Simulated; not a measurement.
# Si4Se2Zr2Hf2Br2, r2SCAN: a self-consistent calculation at fixed positions

Program: an electronic-structure code (development build), plane waves with its own PAW datasets. The cell is a stack of two films. It was generated, and needn't be a real material.

## Input

Lengths are in Å, energies in eV and positions fractional. Keys for the starting density, mixing and convergence are left out.

```yaml
crystal:
  lattice:
    - [3.717475, -0.031358, -0.014489]
    - [0.031358, -3.736551, 0.006559]
    - [-0.068078, -0.030818, 17.519761]
  atoms:
    - { symbol: Si, position: [0.290871, 0.745858, 0.409137] }
    - { symbol: Si, position: [0.790173, 0.257699, 0.407435] }
    - { symbol: Se, position: [0.304692, 0.27447, 0.230316] }
    - { symbol: Se, position: [0.803214, 0.769037, 0.116869] }
    - { symbol: Zr, position: [0.310528, 0.27746, 0.059483] }
    - { symbol: Zr, position: [0.788799, 0.768233, 0.283353] }
    - { symbol: Hf, position: [0.283758, 0.021396, 0.878744] }
    - { symbol: Hf, position: [0.765993, 0.500533, 0.607897] }
    - { symbol: Si, position: [0.790564, 0.014379, 0.745371] }
    - { symbol: Si, position: [0.299684, 0.518268, 0.743011] }
    - { symbol: Br, position: [0.252835, 0.021622, 0.545062] }
    - { symbol: Br, position: [0.760512, 0.481585, 0.943656] }
kpoints:
  mp_grid: { grid: [5, 5, 1], shift: [0.0, 0.0, 0.0] }
magnetization:
  spin_polarized: false
scf:
  occupations: { method: fermi_dirac, width: 0.0319 }
  lower_state_search: "off"
hamiltonian:
  pseudopotentials: { kind: paw }
  xc: r2scan
basis:
  ecutwfc: 500
```

## Result

- Free energy: -58959.8787 eV per cell, -4913.3232 eV per atom (its zero depends on the PAW datasets)
- Energy extrapolated to zero smearing: -58959.8703 eV per cell
- Valence electrons: 138
- k-points at the start of the run: 13
- Spin: not polarised

Electrons near each atom are the smooth valence density's integral over a sphere (radii in Å: Si 1.40, Se 1.40, Zr 1.40, Hf 1.40, Br 1.40). The spheres may overlap, only waves up to 11 Å⁻¹ are summed, and the values aren't ionic charges.

| Atom | Electrons |
|---|---|
| Si 1 | 3.32 |
| Si 2 | 3.28 |
| Se 3 | 15.22 |
| Se 4 | 15.22 |
| Zr 5 | 9.92 |
| Zr 6 | 9.98 |
| Hf 7 | 23.84 |
| Hf 8 | 23.76 |
| Si 9 | 3.27 |
| Si 10 | 3.26 |
| Br 11 | 6.25 |
| Br 12 | 6.29 |

Long-wave Fourier components of the smooth valence density, as its integral over the cell times exp(-iG·r), in electrons:

| h k l | d, Å | Re | Im |
|---|---|---|---|
| 0 0 1 | 17.519 | 13.8 | -0.47 |
| 0 0 2 | 8.760 | -2.90 | -14.7 |
| 0 0 3 | 5.840 | -7.85 | 36.0 |
| 0 0 4 | 4.380 | -31.2 | -13.2 |
| 0 1 0 | 3.736 | -1.07 | -3.42 |
| 1 0 0 | 3.717 | -3.22 | 0.52 |
| 0 1 1 | 3.657 | 24.3 | -0.84 |
| 0 1 -1 | 3.651 | 19.1 | -3.86 |
| 1 0 -1 | 3.642 | -6.05 | -21.2 |
| 1 0 1 | 3.630 | -3.10 | -23.1 |
| 0 0 5 | 3.504 | -6.63 | -21.0 |
| 0 1 2 | 3.441 | 1.70 | 33.6 |
| 0 1 -2 | 3.432 | -6.67 | -32.2 |
| 1 0 -2 | 3.431 | -32.5 | 10.1 |

This state isn't known to be the ground state.
